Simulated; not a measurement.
# V2Pt4, PBEsol with spin-orbit coupling: a self-consistent calculation at fixed positions

Program: an electronic-structure code (development build), plane waves with its own PAW datasets. The cell is a known structure type with other elements put in, at an estimated volume. It was generated, and needn't be a real material.

## Input

Lengths are in Å, energies in eV and positions fractional. Keys for the starting density, mixing and convergence are left out.

```yaml
crystal:
  lattice:
    - [0.0, 4.64042, 0.0]
    - [4.074551, -2.32021, 0.0]
    - [0.0, 0.0, -4.600659]
  atoms:
    - { symbol: V, position: [0.22, 0.0, 0.75] }
    - { symbol: V, position: [0.78, 0.0, 0.25] }
    - { symbol: Pt, position: [0.887, 0.334, 0.75] }
    - { symbol: Pt, position: [0.113, 0.666, 0.25] }
    - { symbol: Pt, position: [0.447, 0.334, 0.25] }
    - { symbol: Pt, position: [0.553, 0.666, 0.75] }
kpoints:
  mp_grid: { grid: [5, 5, 4], shift: [0.0, 0.5, 0.5] }
magnetization:
  noncollinear: true
  spin_orbit: true
scf:
  occupations: { method: fermi_dirac, width: 0.0126 }
hamiltonian:
  pseudopotentials: { kind: paw_fr }
  xc: pbesol
basis:
  ecutwfc: 420
```

## Result

- Free energy: -55444.4409 eV per cell, -9240.7401 eV per atom (its zero depends on the PAW datasets)
- Energy extrapolated to zero smearing: -55444.4390 eV per cell
- Valence electrons: 98
- k-points at the start of the run: 18
- Spin: spinor wavefunctions, with every site's spin moment under 0.01 μB

Electrons near each atom are the smooth valence density's integral over a sphere (radii in Å: V 1.40, Pt 1.40). The spheres may overlap, only waves up to 11 Å⁻¹ are summed, and the values aren't ionic charges.

| Atom | Electrons |
|---|---|
| V 1 | 12.33 |
| V 2 | 12.33 |
| Pt 3 | 17.22 |
| Pt 4 | 17.22 |
| Pt 5 | 17.22 |
| Pt 6 | 17.22 |

Long-wave Fourier components of the smooth valence density, as the integral over the cell of the density times exp(-iG·r), in electrons:

| h k l | d, Å | Re | Im |
|---|---|---|---|
| 0 1 0 | 4.075 | -7.24 | 0.00 |
| 1 0 0 | 4.032 | -1.30 | 0.00 |
| 1 -1 0 | 4.032 | -1.30 | 0.00 |
| 1 0 1 | 3.033 | -5.00 | 0.00 |
| 1 0 -1 | 3.033 | 5.00 | 0.00 |
| 1 -1 1 | 3.033 | -5.00 | 0.00 |
| 1 -1 -1 | 3.033 | 5.00 | 0.00 |
| 1 1 0 | 2.344 | 8.52 | 0.00 |
| 1 -2 0 | 2.344 | 8.52 | 0.00 |
| 2 -1 0 | 2.320 | -42.1 | 0.00 |
| 0 0 2 | 2.300 | -44.8 | 0.00 |
| 1 1 1 | 2.089 | 38.3 | 0.00 |
| 1 1 -1 | 2.089 | -38.3 | 0.00 |
| 1 -2 1 | 2.089 | 38.3 | 0.00 |

This state isn't known to be the ground state.
